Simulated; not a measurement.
# K4As2S8Au2, a composed functional: a self-consistent calculation at fixed positions

Program: an electronic-structure code (development build), plane waves with its own PAW datasets. The cell is a known structure type with other elements put in, then strained and with its atoms displaced. It was generated, and needn't be a real material.

## Input

Lengths are in Å, energies in eV and positions fractional. Keys for the starting density, mixing and convergence are left out.

```yaml
crystal:
  lattice:
    - [6.554456, -0.095219, -0.038473]
    - [-0.09859, 6.664358, -0.076172]
    - [-0.502479, -0.100217, 9.481664]
  atoms:
    - { symbol: K, position: [0.453197, 0.25052, 0.835744] }
    - { symbol: K, position: [0.541852, 0.755835, 0.1686] }
    - { symbol: As, position: [0.266993, 0.25203, 0.285475] }
    - { symbol: As, position: [0.734695, 0.752555, 0.714947] }
    - { symbol: S, position: [0.311279, 0.261324, 0.493441] }
    - { symbol: S, position: [0.699822, 0.749584, 0.502124] }
    - { symbol: S, position: [0.900348, 0.007173, 0.761772] }
    - { symbol: S, position: [0.077606, 0.504984, 0.231472] }
    - { symbol: S, position: [0.094497, 0.997658, 0.240305] }
    - { symbol: S, position: [0.906238, 0.499757, 0.759489] }
    - { symbol: Au, position: [0.000518, 0.504839, 0.003798] }
    - { symbol: Au, position: [0.001659, 0.993072, 0.998756] }
    - { symbol: K, position: [0.795254, 0.250678, 0.468824] }
    - { symbol: K, position: [0.20535, 0.742164, 0.536261] }
    - { symbol: S, position: [0.527261, 0.245861, 0.165737] }
    - { symbol: S, position: [0.466001, 0.750044, 0.826315] }
kpoints:
  mp_grid: { grid: [3, 3, 2], shift: [0.0, 0.0, 0.0] }
magnetization:
  spin_polarized: false
scf:
  occupations: { method: methfessel_paxton, width: 0.0432 }
  lower_state_search: "off"
hamiltonian:
  pseudopotentials: { kind: paw }
  xc: { exchange: { rpw86: 0.29, rpbe: 0.71 }, correlation: lda }
basis:
  ecutwfc: 420
```

## Result

- Free energy: -50042.9068 eV per cell, -3127.6817 eV per atom (its zero depends on the PAW datasets)
- Energy extrapolated to zero smearing: -50042.9068 eV per cell
- Valence electrons: 152
- k-points at the start of the run: 10
- Spin: not polarised

Electrons near each atom are the smooth valence density's integral over a sphere (radii in Å: K 1.40, As 1.40, S 1.32, Au 1.40). The spheres may overlap, only waves up to 11 Å⁻¹ are summed, and the values aren't ionic charges.

| Atom | Electrons |
|---|---|
| K 1 | 7.82 |
| K 2 | 7.81 |
| As 3 | 15.19 |
| As 4 | 15.26 |
| S 5 | 5.67 |
| S 6 | 5.61 |
| S 7 | 5.73 |
| S 8 | 5.67 |
| S 9 | 5.69 |
| S 10 | 5.62 |
| Au 11 | 18.01 |
| Au 12 | 17.92 |
| K 13 | 7.84 |
| K 14 | 7.85 |
| S 15 | 5.49 |
| S 16 | 5.49 |

Long-wave Fourier components of the smooth valence density, as the integral over the cell of the density times exp(-iG·r), in electrons:

| h k l | d, Å | Re | Im |
|---|---|---|---|
| 0 0 1 | 9.477 | 17.8 | -0.15 |
| 0 1 0 | 6.661 | -0.39 | 1.28 |
| 1 0 0 | 6.541 | 24.3 | 0.04 |
| 1 0 -1 | 5.539 | 49.8 | -0.36 |
| 0 1 -1 | 5.509 | 24.8 | 0.46 |
| 0 1 1 | 5.392 | -23.2 | 1.28 |
| 1 0 1 | 5.240 | -5.37 | -0.91 |
| 1 -1 0 | 4.740 | 20.7 | -0.89 |
| 0 0 2 | 4.738 | 1.22 | -1.02 |
| 1 1 0 | 4.597 | -21.8 | 2.11 |
| 1 -1 -1 | 4.285 | -1.23 | -2.22 |
| 1 1 -1 | 4.233 | 1.59 | -0.54 |
| 1 -1 1 | 4.195 | 1.03 | -1.17 |
| 1 1 1 | 4.046 | -2.89 | 1.69 |

This state isn't known to be the ground state.
